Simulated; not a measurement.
# Sr2Cu3Se2O2, a composed functional: a self-consistent calculation at fixed positions

Program: an electronic-structure code (development build), plane waves with its own PAW datasets. The cell is disordered. It was generated, and needn't be a real material.

## Input

Lengths are in Å, energies in eV and positions fractional. Keys for the starting density, mixing and convergence are left out.

```yaml
crystal:
  lattice:
    - [6.002017, 0.501794, 1.27729]
    - [0.456149, 6.07941, 0.575246]
    - [-0.068863, 0.24619, 4.691787]
  atoms:
    - { symbol: Sr, position: [0.320055, 0.177591, 0.59754] }
    - { symbol: Sr, position: [0.980961, 0.680696, 0.830384] }
    - { symbol: Cu, position: [0.020418, 0.10756, 0.188048] }
    - { symbol: Se, position: [0.659616, 0.812763, 0.356632] }
    - { symbol: Se, position: [0.684404, 0.416696, 0.26325] }
    - { symbol: Cu, position: [0.790518, 0.168316, 0.715659] }
    - { symbol: Cu, position: [0.299949, 0.651005, 0.254192] }
    - { symbol: O, position: [0.427639, 0.757894, 0.789163] }
    - { symbol: O, position: [0.625127, 0.506024, 0.81548] }
kpoints:
  mp_grid: { grid: [3, 3, 4], shift: [0.0, 0.0, 0.5] }
magnetization:
  spin_polarized: false
scf:
  occupations: { method: cold, width: 0.0828 }
  lower_state_search: "off"
hamiltonian:
  pseudopotentials: { kind: paw }
  xc:
    exchange: { pbe: { weight: 1.0, kappa: 1.266, mu: 0.1292 } }
    correlation: lda
basis:
  ecutwfc: 420
```

## Result

- Free energy: -38978.9608 eV per cell, -4330.9956 eV per atom (its zero depends on the PAW datasets)
- Energy extrapolated to zero smearing: -38978.9611 eV per cell
- Valence electrons: 121
- k-points at the start of the run: 18
- Spin: not polarised

Electrons near each atom are the smooth valence density's integral over a sphere (radii in Å: Sr 1.40, Cu 1.40, Se 1.40, O 0.95). The spheres may overlap, only waves up to 11 Å⁻¹ are summed, and the values aren't ionic charges.

| Atom | Electrons |
|---|---|
| Sr 1 | 8.11 |
| Sr 2 | 8.14 |
| Cu 3 | 18.35 |
| Se 4 | 15.06 |
| Se 5 | 15.14 |
| Cu 6 | 18.39 |
| Cu 7 | 18.36 |
| O 8 | 5.47 |
| O 9 | 5.47 |

Long-wave Fourier components of the smooth valence density, as its integral over the cell times exp(-iG·r), in electrons:

| h k l | d, Å | Re | Im |
|---|---|---|---|
| 0 1 0 | 5.992 | 0.19 | 0.00 |
| 1 0 0 | 5.969 | -1.41 | 18.6 |
| 1 1 0 | 4.584 | 36.7 | -15.9 |
| 0 0 1 | 4.576 | -5.91 | -19.9 |
| 1 0 1 | 3.987 | 1.21 | -4.96 |
| 1 -1 0 | 3.945 | 1.49 | 20.9 |
| 0 1 1 | 3.856 | 9.43 | 7.98 |
| 1 1 1 | 3.675 | -2.79 | -15.1 |
| 0 1 -1 | 3.451 | -16.7 | -6.92 |
| 1 0 -1 | 3.357 | 22.7 | -5.55 |
| 1 -1 1 | 3.051 | 11.3 | -19.3 |
| 0 2 0 | 2.996 | -17.1 | -30.4 |
| 2 0 0 | 2.984 | -18.1 | -1.93 |
| 1 -1 -1 | 2.929 | -8.66 | 11.7 |

This state isn't known to be the ground state.
